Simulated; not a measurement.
# Te6Mo6Ag, r2SCAN: a self-consistent calculation at fixed positions

Program: an electronic-structure code (development build), plane waves with its own PAW datasets. The cell is strained, with displaced atoms. It was generated, and needn't be a real material.

## Input

Lengths are in Å, energies in eV and positions fractional. Keys for the starting density, mixing and convergence are left out.

```yaml
crystal:
  lattice:
    - [-0.124995, 4.562727, -0.036195]
    - [9.1064, -2.519222, 0.176536]
    - [4.406102, -0.056522, -7.8285]
  atoms:
    - { symbol: Te, position: [0.882801, 0.762792, 0.650478] }
    - { symbol: Te, position: [0.112122, 0.231787, 0.352048] }
    - { symbol: Mo, position: [0.723764, 0.425, 0.710993] }
    - { symbol: Mo, position: [0.286753, 0.588836, 0.308451] }
    - { symbol: Ag, position: [0.002982, 0.007806, 0.997497] }
    - { symbol: Mo, position: [0.868668, 0.707907, 0.362964] }
    - { symbol: Mo, position: [0.13709, 0.287053, 0.640292] }
    - { symbol: Te, position: [0.794387, 0.609397, 0.110215] }
    - { symbol: Te, position: [0.172887, 0.362314, 0.925747] }
    - { symbol: Te, position: [0.565826, 0.082833, 0.735879] }
    - { symbol: Te, position: [0.469096, 0.911759, 0.256247] }
    - { symbol: Mo, position: [0.678688, 0.364649, 0.443681] }
    - { symbol: Mo, position: [0.333339, 0.622721, 0.580029] }
kpoints:
  mp_grid: { grid: [4, 3, 3], shift: [0.5, 0.0, 0.0] }
magnetization:
  spin_polarized: false
scf:
  occupations: { method: fermi_dirac, width: 0.0171 }
  lower_state_search: "off"
hamiltonian:
  pseudopotentials: { kind: paw }
  xc: r2scan
basis:
  ecutwfc: 500
```

## Result

- Free energy: -79380.0827 eV per cell, -6106.1602 eV per atom (its zero depends on the PAW datasets)
- Energy extrapolated to zero smearing: -79380.0779 eV per cell
- Valence electrons: 199
- k-points at the start of the run: 18
- Spin: not polarised

Electrons near each atom are the smooth valence density's integral over a sphere (radii in Å: Te 1.40, Mo 1.40, Ag 1.40). The spheres may overlap, only waves up to 11 Å⁻¹ are summed, and the values aren't ionic charges.

| Atom | Electrons |
|---|---|
| Te 1 | 14.20 |
| Te 2 | 14.14 |
| Mo 3 | 12.67 |
| Mo 4 | 12.79 |
| Ag 5 | 17.96 |
| Mo 6 | 12.80 |
| Mo 7 | 12.75 |
| Te 8 | 14.21 |
| Te 9 | 14.18 |
| Te 10 | 14.26 |
| Te 11 | 14.24 |
| Mo 12 | 12.78 |
| Mo 13 | 12.76 |

Long-wave Fourier components of the smooth valence density, as its integral over the cell times exp(-iG·r), in electrons:

| h k l | d, Å | Re | Im |
|---|---|---|---|
| 0 1 0 | 7.950 | -21.0 | -2.07 |
| 0 0 1 | 7.904 | -24.2 | -0.02 |
| 0 1 1 | 7.737 | 49.2 | -2.19 |
| 0 1 -1 | 4.615 | -0.67 | -3.46 |
| 0 2 1 | 4.515 | 27.1 | 2.51 |
| 0 1 2 | 4.490 | 15.9 | -4.54 |
| 1 -1 0 | 4.445 | 17.7 | 3.63 |
| 1 0 0 | 4.319 | 19.6 | 3.69 |
| 1 -1 -1 | 4.087 | 10.3 | 1.79 |
| 1 0 1 | 4.041 | 6.98 | -0.17 |
| 0 2 0 | 3.975 | -4.31 | -3.32 |
| 0 0 2 | 3.952 | -12.0 | -2.49 |
| 0 2 2 | 3.869 | -9.68 | -0.01 |
| 1 -1 1 | 3.692 | 17.5 | 0.56 |

This state isn't known to be the ground state.
